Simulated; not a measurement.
# Ru2Pr2Si2, HSE06: a self-consistent calculation at fixed positions

Program: an electronic-structure code (development build), plane waves with its own PAW datasets. The cell matches entry 1536472 of the Crystallography Open Database, at 1.021 times its volume per atom.

## Input

Lengths are in Å, energies in eV and positions fractional. Keys for the starting density, mixing and convergence are left out.

```yaml
crystal:
  lattice:
    - [4.221672, 0.0, 0.0]
    - [0.0, 4.221672, 0.0]
    - [0.0, 0.0, 6.928699]
  atoms:
    - { symbol: Ru, position: [0.75, 0.25, 0.0] }
    - { symbol: Ru, position: [0.25, 0.75, 0.0] }
    - { symbol: Pr, position: [0.25, 0.25, 0.676] }
    - { symbol: Pr, position: [0.75, 0.75, 0.324] }
    - { symbol: Si, position: [0.25, 0.25, 0.173] }
    - { symbol: Si, position: [0.75, 0.75, 0.827] }
kpoints:
  mp_grid: { grid: [3, 3, 2], shift: [0, 0, 0] }
magnetization:
  spin_polarized: false
scf:
  occupations: { method: gaussian, width: 0.0308 }
hamiltonian:
  pseudopotentials: { kind: paw }
  xc: hse06
basis:
  ecutwfc: 420
```

## Result

The hybrid ran on the mesh above. Its free energy and density were then corrected to a 4×4×3 mesh, by adding the change that a PBE run showed between the two meshes.

- Free energy: -26910.8139 eV per cell, -4485.1356 eV per atom (its zero depends on the PAW datasets)
- Valence electrons: 66
- k-points at the start of the run: 6
- Spin: not polarised

Electrons near each atom are the smooth valence density's integral over a sphere (radii in Å: Ru 1.40, Pr 1.40, Si 1.40). The spheres may overlap, only waves up to 11 Å⁻¹ are summed, and the values aren't ionic charges.

| Atom | Electrons |
|---|---|
| Ru 1 | 15.46 |
| Ru 2 | 15.46 |
| Pr 3 | 10.39 |
| Pr 4 | 10.39 |
| Si 5 | 3.77 |
| Si 6 | 3.77 |

Long-wave Fourier components of the smooth valence density, as its integral over the cell times exp(-iG·r), in electrons:

| h k l | d, Å | Re | Im |
|---|---|---|---|
| 0 0 1 | 6.929 | 22.4 | 0.00 |
| 0 1 1 | 3.605 | 9.51 | 0.00 |
| 0 1 -1 | 3.605 | -9.51 | 0.00 |
| 1 0 1 | 3.605 | 9.51 | 0.00 |
| 1 0 -1 | 3.605 | -9.51 | 0.00 |
| 0 0 2 | 3.464 | 11.8 | 0.00 |
| 1 1 0 | 2.985 | 6.12 | 0.00 |
| 1 -1 0 | 2.985 | -6.12 | 0.00 |
| 1 1 1 | 2.741 | 21.3 | 0.00 |
| 1 1 -1 | 2.741 | 21.3 | 0.00 |
| 1 -1 1 | 2.741 | -21.3 | 0.00 |
| 1 -1 -1 | 2.741 | -21.3 | 0.00 |
| 0 1 2 | 2.678 | -8.50 | 0.00 |
| 0 1 -2 | 2.678 | 8.50 | 0.00 |

This state isn't known to be the ground state.
